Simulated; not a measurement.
# GeTi2S4, a composed functional: a self-consistent calculation at fixed positions

Program: an electronic-structure code (development build), plane waves with its own PAW datasets. The cell is a known structure type with other elements put in, then strained and with its atoms displaced. It was generated, and needn't be a real material.

## Input

Lengths are in Å, energies in eV and positions fractional. Keys for the starting density, mixing and convergence are left out.

```yaml
crystal:
  lattice:
    - [0.007382, 3.411568, -0.005978]
    - [5.933659, 0.012786, 0.039986]
    - [-2.99287, 1.709805, -5.953394]
  atoms:
    - { symbol: Ge, position: [0.000386, 0.996902, 0.004476] }
    - { symbol: Ti, position: [0.263692, 0.747771, 0.499445] }
    - { symbol: Ti, position: [0.754863, 0.244167, 0.49562] }
    - { symbol: S, position: [0.381796, 0.956414, 0.247036] }
    - { symbol: S, position: [0.611529, 0.05125, 0.758258] }
    - { symbol: S, position: [0.881497, 0.457269, 0.239547] }
    - { symbol: S, position: [0.129227, 0.542762, 0.745434] }
kpoints:
  mp_grid: { grid: [4, 2, 2], shift: [0, 0, 0] }
magnetization:
  spin_polarized: false
scf:
  occupations: { method: fermi_dirac, width: 0.0597 }
hamiltonian:
  pseudopotentials: { kind: paw }
  xc:
    exchange: pbe
    correlation: pbe
    exx: { coeff: 0.391, omega: 0.219 }
basis:
  ecutwfc: 420
```

## Result

The hybrid ran on the mesh above. Its free energy and density were then corrected to a 6×4×3 mesh, by adding the change that a PBE run showed between the two meshes.

- Free energy: -12911.7232 eV per cell, -1844.5319 eV per atom (its zero depends on the PAW datasets)
- Valence electrons: 62
- k-points at the start of the run: 12
- Spin: not polarised

Electrons near each atom are the smooth valence density's integral over a sphere (radii in Å: Ge 1.40, Ti 1.40, S 1.32). The spheres may overlap, only waves up to 11 Å⁻¹ are summed, and the values aren't ionic charges.

| Atom | Electrons |
|---|---|
| Ge 1 | 13.01 |
| Ti 2 | 10.92 |
| Ti 3 | 10.95 |
| S 4 | 5.61 |
| S 5 | 5.55 |
| S 6 | 5.47 |
| S 7 | 5.50 |

Long-wave Fourier components of the smooth valence density, as its integral over the cell times exp(-iG·r), in electrons:

| h k l | d, Å | Re | Im |
|---|---|---|---|
| 0 0 1 | 5.930 | -7.53 | -0.65 |
| 0 1 -1 | 5.332 | 11.9 | 0.48 |
| 0 1 0 | 5.282 | 12.1 | 0.02 |
| 0 1 -2 | 3.308 | 9.79 | 0.14 |
| 1 0 1 | 3.282 | 10.8 | -0.30 |
| 1 0 0 | 3.276 | 9.35 | -0.24 |
| 0 1 1 | 3.272 | 9.85 | -0.26 |
| 0 2 -1 | 2.967 | 18.5 | 1.37 |
| 0 0 2 | 2.965 | 13.3 | -0.41 |
| 1 1 0 | 2.963 | 18.5 | -0.21 |
| 1 -1 1 | 2.952 | 18.8 | -1.56 |
| 0 2 -2 | 2.666 | -11.2 | 0.99 |
| 1 1 -1 | 2.654 | 3.10 | 0.79 |
| 1 -1 2 | 2.652 | 3.24 | 0.27 |

This state isn't known to be the ground state.
